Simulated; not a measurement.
# Yb2CuSb2, r2SCAN +U: a self-consistent calculation at fixed positions

Program: an electronic-structure code (development build), plane waves with its own PAW datasets. The cell is a crystal's, with a point defect. It was generated, and needn't be a real material.

## Input

Lengths are in Å, energies in eV and positions fractional. Keys for the starting density, mixing and convergence are left out.

```yaml
crystal:
  lattice:
    - [2.122609, 3.870441, 0.001459]
    - [-2.185032, 3.906481, 0.120944]
    - [-0.206857, 0.122346, 7.526073]
  atoms:
    - { symbol: Yb, position: [0.962319, 0.02919, 0.011719] }
    - { symbol: Yb, position: [0.003312, 0.987509, 0.503217] }
    - { symbol: Cu, position: [0.634363, 0.654921, 0.751192] }
    - { symbol: Sb, position: [0.291246, 0.348951, 0.747502] }
    - { symbol: Sb, position: [0.702461, 0.6536, 0.259541] }
kpoints:
  mp_grid: { grid: [5, 5, 3], shift: [0.0, 0.5, 0.5] }
magnetization:
  spin_polarized: false
scf:
  occupations: { method: fermi_dirac }
hamiltonian:
  pseudopotentials: { kind: paw }
  xc: r2scan
  hubbard:
    projectors: all-electron-ortho-atomic
    sites:
      - { species: Cu, l: d, u_eff: 3.04 }
      - { species: Yb, l: f, u_eff: 2.09 }
basis:
  ecutwfc: 500
```

## Result

- Free energy: -47244.5970 eV per cell, -9448.9194 eV per atom (its zero depends on the PAW datasets)
- Energy extrapolated to zero smearing: -47244.5083 eV per cell
- Valence electrons: 97
- k-points at the start of the run: 38
- Spin: not polarised

Electrons near each atom are the smooth valence density's integral over a sphere (radii in Å: Yb 1.40, Cu 1.40, Sb 1.40). The spheres may overlap, only waves up to 11 Å⁻¹ are summed, and the values aren't ionic charges.

| Atom | Electrons |
|---|---|
| Yb 1 | 22.03 |
| Yb 2 | 22.08 |
| Cu 3 | 18.73 |
| Sb 4 | 13.43 |
| Sb 5 | 13.25 |

Eigenvalues of the Hubbard occupation matrices (for one spin):

- Yb 1 4f: 0.97 0.97 0.98 0.99 0.99 0.99 0.99
- Yb 2 4f: 0.96 0.97 0.97 0.99 0.99 0.99 0.99
- Cu 3 3d: 0.97 0.98 0.98 0.99 0.99

Long-wave Fourier components of the smooth valence density, as its integral over the cell times exp(-iG·r), in electrons:

| h k l | d, Å | Re | Im |
|---|---|---|---|
| 0 0 1 | 7.515 | -0.96 | 16.9 |
| 1 1 0 | 3.887 | 19.9 | -13.7 |
| 0 1 0 | 3.788 | 15.4 | 11.4 |
| 0 0 2 | 3.757 | -0.28 | -2.28 |
| 1 0 0 | 3.740 | 19.9 | 15.7 |
| 1 1 1 | 3.497 | -0.10 | -4.78 |
| 0 1 1 | 3.473 | 3.32 | -14.7 |
| 1 1 -1 | 3.409 | 0.71 | 5.02 |
| 1 0 -1 | 3.393 | -8.12 | 14.9 |
| 1 0 1 | 3.306 | 7.06 | -6.51 |
| 0 1 -1 | 3.300 | -2.77 | 4.81 |
| 0 1 2 | 2.757 | 46.6 | -16.6 |
| 1 1 2 | 2.745 | 46.0 | 11.9 |
| 1 0 -2 | 2.695 | 44.7 | -3.74 |

This state isn't known to be the ground state.
